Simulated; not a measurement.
# CClH3, PBE: a self-consistent calculation at fixed positions

Program: an electronic-structure code (development build), plane waves with its own PAW datasets. The system is an isolated atom, molecule or cluster in a periodic box.

## Input

Lengths are in Å, energies in eV and positions fractional. Keys for the starting density, mixing and convergence are left out.

```yaml
crystal:
  lattice:
    - [11.319143, 0.0, 0.0]
    - [0.0, 11.923513, 0.0]
    - [0.0, 0.0, 11.500862]
  atoms:
    - { symbol: C, position: [0.477503057, 0.445090656, 0.506407303] }
    - { symbol: Cl, position: [0.471346044, 0.591729061, 0.505470244] }
    - { symbol: H, position: [0.569929997, 0.417300873, 0.512124078] }
    - { symbol: H, position: [0.442262567, 0.409691542, 0.423274717] }
    - { symbol: H, position: [0.430070003, 0.408270939, 0.576725283] }
kpoints:
  mp_grid: { grid: [1, 1, 1], shift: [0.0, 0.0, 0.0] }
magnetization:
  spin_polarized: false
scf:
  occupations: { method: fermi_dirac }
  lower_state_search: "off"
hamiltonian:
  pseudopotentials: { kind: paw }
  xc: pbe
basis:
  ecutwfc: 420
```

## Result

- Free energy: -1379.1911 eV per cell, -275.8382 eV per atom (its zero depends on the PAW datasets)
- Energy extrapolated to zero smearing: -1379.1911 eV per cell
- Valence electrons: 14
- k-points at the start of the run: 1
- Spin: not polarised

Electrons near each atom are the smooth valence density's integral over a sphere (radii in Å: C 1.06, Cl 1.28, H 0.66). The spheres may overlap, only waves up to 11 Å⁻¹ are summed, and the values aren't ionic charges.

| Atom | Electrons |
|---|---|
| C 1 | 4.51 |
| Cl 2 | 6.37 |
| H 3 | 0.87 |
| H 4 | 0.84 |
| H 5 | 0.91 |

Long-wave Fourier components of the smooth valence density, as its integral over the cell times exp(-iG·r), in electrons:

| h k l | d, Å | Re | Im |
|---|---|---|---|
| 0 1 0 | 11.924 | -11.7 | 0.98 |
| 0 0 1 | 11.501 | -13.2 | 0.46 |
| 1 0 0 | 11.319 | -13.0 | -2.08 |
| 0 1 1 | 8.278 | 11.0 | -1.36 |
| 0 1 -1 | 8.278 | 11.1 | -0.59 |
| 1 1 0 | 8.209 | 11.2 | 0.79 |
| 1 -1 0 | 8.209 | 10.6 | 2.66 |
| 1 0 1 | 8.067 | 12.3 | 1.50 |
| 1 0 -1 | 8.067 | 12.2 | 2.33 |
| 1 1 1 | 6.682 | -10.6 | -0.30 |
| 1 1 -1 | 6.682 | -10.6 | -1.02 |
| 1 -1 1 | 6.682 | -10.1 | -2.18 |
| 1 -1 -1 | 6.682 | -9.91 | -2.86 |
| 0 2 0 | 5.962 | 6.23 | -0.99 |

This state isn't known to be the ground state.
